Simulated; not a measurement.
# O8Ta2Lu2, PBE: a self-consistent calculation at fixed positions

Program: an electronic-structure code (development build), plane waves with its own PAW datasets. The cell is disordered. It was generated, and needn't be a real material.

## Input

Lengths are in Å, energies in eV and positions fractional. Keys for the starting density, mixing and convergence are left out.

```yaml
crystal:
  lattice:
    - [6.21479, -1.241767, -0.639354]
    - [-0.614069, 4.149153, -0.40227]
    - [-1.2612, 0.24934, 6.00798]
  atoms:
    - { symbol: O, position: [0.851106, 0.669496, 0.398061] }
    - { symbol: O, position: [0.402933, 0.64307, 0.147551] }
    - { symbol: O, position: [0.69144, 0.986442, 0.576212] }
    - { symbol: O, position: [0.731223, 0.635257, 0.111041] }
    - { symbol: O, position: [0.572415, 0.420194, 0.266175] }
    - { symbol: O, position: [0.505859, 0.590181, 0.473496] }
    - { symbol: O, position: [0.730673, 0.58493, 0.840125] }
    - { symbol: O, position: [0.68921, 0.384094, 0.584188] }
    - { symbol: Ta, position: [0.959251, 0.307812, 0.096619] }
    - { symbol: Ta, position: [0.440597, 0.072925, 0.918456] }
    - { symbol: Lu, position: [0.296231, 0.983522, 0.389359] }
    - { symbol: Lu, position: [0.084642, 0.388355, 0.652525] }
kpoints:
  mp_grid: { grid: [3, 5, 3], shift: [0.5, 0.0, 0.0] }
magnetization:
  spin_polarized: false
scf:
  occupations: { method: fermi_dirac }
  lower_state_search: "off"
hamiltonian:
  pseudopotentials: { kind: paw }
  xc: pbe
basis:
  ecutwfc: 420
```

## Result

- Free energy: -53836.7086 eV per cell, -4486.3924 eV per atom (its zero depends on the PAW datasets)
- Energy extrapolated to zero smearing: -53836.5424 eV per cell
- Valence electrons: 124
- k-points at the start of the run: 23
- Spin: not polarised

Electrons near each atom are the smooth valence density's integral over a sphere (radii in Å: O 0.95, Ta 1.40, Lu 1.40). The spheres may overlap, only waves up to 11 Å⁻¹ are summed, and the values aren't ionic charges.

| Atom | Electrons |
|---|---|
| O 1 | 5.53 |
| O 2 | 5.54 |
| O 3 | 5.53 |
| O 4 | 5.60 |
| O 5 | 5.66 |
| O 6 | 5.60 |
| O 7 | 5.52 |
| O 8 | 5.60 |
| Ta 9 | 10.92 |
| Ta 10 | 10.97 |
| Lu 11 | 23.08 |
| Lu 12 | 22.97 |

Long-wave Fourier components of the smooth valence density, as the integral over the cell of the density times exp(-iG·r), in electrons:

| h k l | d, Å | Re | Im |
|---|---|---|---|
| 0 0 1 | 5.794 | -21.5 | -4.47 |
| 1 0 0 | 5.683 | -3.76 | -8.63 |
| 1 0 -1 | 4.964 | 1.57 | -0.92 |
| 1 -1 0 | 3.952 | -11.2 | -6.56 |
| 0 1 0 | 3.948 | -10.9 | -10.3 |
| 1 0 1 | 3.515 | -6.84 | 25.2 |
| 0 1 -1 | 3.492 | -17.5 | 10.8 |
| 1 -1 -1 | 3.418 | 21.8 | 9.73 |
| 1 -1 1 | 3.130 | -16.2 | -3.00 |
| 0 1 1 | 3.073 | 9.36 | -10.6 |
| 1 0 -2 | 3.018 | -19.5 | 26.0 |
| 2 0 -1 | 2.971 | -10.9 | 3.86 |
| 0 0 2 | 2.897 | 6.08 | -4.97 |
| 2 0 0 | 2.842 | -3.60 | -1.56 |

This state isn't known to be the ground state.
